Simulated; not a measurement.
# Ho4O4Cl4, a composed functional: a self-consistent calculation at fixed positions

Program: an electronic-structure code (development build), plane waves with its own PAW datasets. The cell is a slab in vacuum. It was generated, and needn't be a real material.

## Input

Lengths are in Å, energies in eV and positions fractional. Keys for the starting density, mixing and convergence are left out.

```yaml
crystal:
  lattice:
    - [6.588178, 0.0, 0.0]
    - [0.023355, 3.884799, 0.0]
    - [0.0, 0.0, 23.37300953]
  atoms:
    - { symbol: Ho, position: [0.146656, 0.017169, 0.45652599] }
    - { symbol: Ho, position: [0.177511, 0.939036, 0.63633267] }
    - { symbol: Ho, position: [0.83041, 0.515971, 0.37108334] }
    - { symbol: Ho, position: [0.840034, 0.484735, 0.54344981] }
    - { symbol: O, position: [0.01927, 0.069812, 0.36366733] }
    - { symbol: O, position: [0.988101, 0.984941, 0.54414628] }
    - { symbol: O, position: [0.001131, 0.507764, 0.4478935] }
    - { symbol: O, position: [0.003744, 0.425776, 0.62480029] }
    - { symbol: Cl, position: [0.636954, 0.977218, 0.45776746] }
    - { symbol: Cl, position: [0.626183, 0.002376, 0.62740425] }
    - { symbol: Cl, position: [0.378444, 0.467536, 0.37123716] }
    - { symbol: Cl, position: [0.346968, 0.496317, 0.54132057] }
kpoints:
  mp_grid: { grid: [3, 5, 1], shift: [0.5, 0.5, 0.0] }
magnetization:
  spin_polarized: false
scf:
  occupations: { method: fermi_dirac }
  lower_state_search: "off"
hamiltonian:
  pseudopotentials: { kind: paw }
  xc: { exchange: { rpbe: 0.27, b88: 0.73 }, correlation: pbe }
efield:
  axis: 3
  dipole_correction: true
  amplitude: -0.242
basis:
  ecutwfc: 420
```

## Result

- Free energy: -51998.7153 eV per cell, -4333.2263 eV per atom (its zero depends on the PAW datasets)
- Energy extrapolated to zero smearing: -51997.3888 eV per cell
- Valence electrons: 136
- k-points at the start of the run: 8
- Spin: not polarised

Electrons near each atom are the smooth valence density's integral over a sphere (radii in Å: Ho 1.40, O 0.95, Cl 1.28). The spheres may overlap, only waves up to 11 Å⁻¹ are summed, and the values aren't ionic charges.

| Atom | Electrons |
|---|---|
| Ho 1 | 18.99 |
| Ho 2 | 18.87 |
| Ho 3 | 18.99 |
| Ho 4 | 19.00 |
| O 5 | 5.57 |
| O 6 | 5.69 |
| O 7 | 5.74 |
| O 8 | 5.63 |
| Cl 9 | 6.22 |
| Cl 10 | 6.20 |
| Cl 11 | 6.18 |
| Cl 12 | 6.23 |

Long-wave Fourier components of the smooth valence density, as the integral over the cell of the density times exp(-iG·r), in electrons:

| h k l | d, Å | Re | Im |
|---|---|---|---|
| 0 0 1 | 23.373 | -111 | 0.02 |
| 0 0 2 | 11.687 | 50.8 | 0.58 |
| 0 0 3 | 7.791 | 6.95 | -1.58 |
| 1 0 0 | 6.588 | 45.1 | -0.23 |
| 1 0 1 | 6.341 | -25.9 | -1.64 |
| 1 0 -1 | 6.341 | -48.7 | 0.27 |
| 0 0 4 | 5.843 | -32.1 | 1.98 |
| 1 0 2 | 5.739 | 6.96 | 3.86 |
| 1 0 -2 | 5.739 | 30.4 | 0.91 |
| 1 0 3 | 5.031 | -1.93 | -4.17 |
| 1 0 -3 | 5.031 | 1.53 | -1.37 |
| 0 0 5 | 4.675 | 20.3 | -1.01 |
| 1 0 4 | 4.372 | 13.0 | 1.69 |
| 1 0 -4 | 4.372 | -30.5 | -0.05 |

This state isn't known to be the ground state. Spin polarisation was switched off, and a magnetic state may lie much lower.
